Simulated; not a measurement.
# TiO3Y, PBE +U: a self-consistent calculation at fixed positions

Program: an electronic-structure code (development build), plane waves with its own PAW datasets. The cell is a known structure type with other elements put in, at an estimated volume. It was generated, and needn't be a real material.

## Input

Lengths are in Å, energies in eV and positions fractional. Keys for the starting density, mixing and convergence are left out.

```yaml
crystal:
  lattice:
    - [4.07605823, 0.0, 0.0]
    - [0.0, 4.07605823, 0.0]
    - [0.0, 0.0, 4.07605823]
  symmetry: { detect: false, time_reversal: true }
  atoms:
    - { symbol: Ti, position: [0.0, 0.0, 0.0], spin: 1.0 }
    - { symbol: O, position: [0.5, 0.0, 0.0] }
    - { symbol: O, position: [0.0, 0.5, 0.0] }
    - { symbol: O, position: [0.0, 0.0, 0.5] }
    - { symbol: "Y", position: [0.5, 0.5, 0.5] }
kpoints:
  mp_grid: { grid: [5, 5, 5], shift: [0.5, 0.5, 0.5] }
magnetization:
  spin_polarized: true
scf:
  occupations: { method: fermi_dirac, width: 0.0749 }
hamiltonian:
  pseudopotentials: { kind: paw }
  xc: pbe
  hubbard:
    projectors: all-electron-ortho-atomic
    sites: [{ species: Ti, l: d, u_eff: 3.65 }]
basis:
  ecutwfc: 420
```

## Result

- Free energy: -8054.4297 eV per cell, -1610.8859 eV per atom (its zero depends on the PAW datasets)
- Energy extrapolated to zero smearing: -8054.4215 eV per cell
- Valence electrons: 41
- k-points at the start of the run: 63
- Spin: collinear
- Total spin moment of the cell: about 1.0 μB

Electrons near each atom are the smooth valence density's integral over a sphere (radii in Å: Ti 1.40, O 0.95, Y 1.40). The spheres may overlap, only waves up to 11 Å⁻¹ are summed, and the values aren't ionic charges. The spin moments are the program's own, from other spheres that don't overlap.

| Atom | Electrons | Spin moment, μB |
|---|---|---|
| Ti 1 | 11.50 | 0.65 |
| O 2 | 5.67 | -0.01 |
| O 3 | 5.67 | -0.01 |
| O 4 | 5.67 | 0.00 |
| Y 5 | 8.48 | 0.05 |

Eigenvalues of the Hubbard occupation matrices (spin up; spin down):

- Ti 1 3d: 0.11 0.12 0.22 0.23 0.91; 0.08 0.10 0.10 0.21 0.22

Long-wave Fourier components of the smooth valence density, as the integral over the cell of the density times exp(-iG·r), in electrons:

| h k l | d, Å | Re | Im |
|---|---|---|---|
| 0 0 1 | 4.076 | 7.16 | 0.00 |
| 0 1 0 | 4.076 | 7.23 | 0.00 |
| 1 0 0 | 4.076 | 7.23 | 0.00 |
| 0 1 1 | 2.882 | 7.48 | 0.00 |
| 0 1 -1 | 2.882 | 7.48 | 0.00 |
| 1 0 1 | 2.882 | 7.48 | 0.00 |
| 1 0 -1 | 2.882 | 7.48 | 0.00 |
| 1 1 0 | 2.882 | 7.60 | 0.00 |
| 1 -1 0 | 2.882 | 7.39 | 0.00 |
| 1 1 1 | 2.353 | -8.99 | 0.00 |
| 1 1 -1 | 2.353 | -8.99 | 0.00 |
| 1 -1 1 | 2.353 | -9.10 | 0.00 |
| 1 -1 -1 | 2.353 | -9.10 | 0.00 |
| 0 0 2 | 2.038 | 17.1 | 0.00 |

This state isn't known to be the ground state.
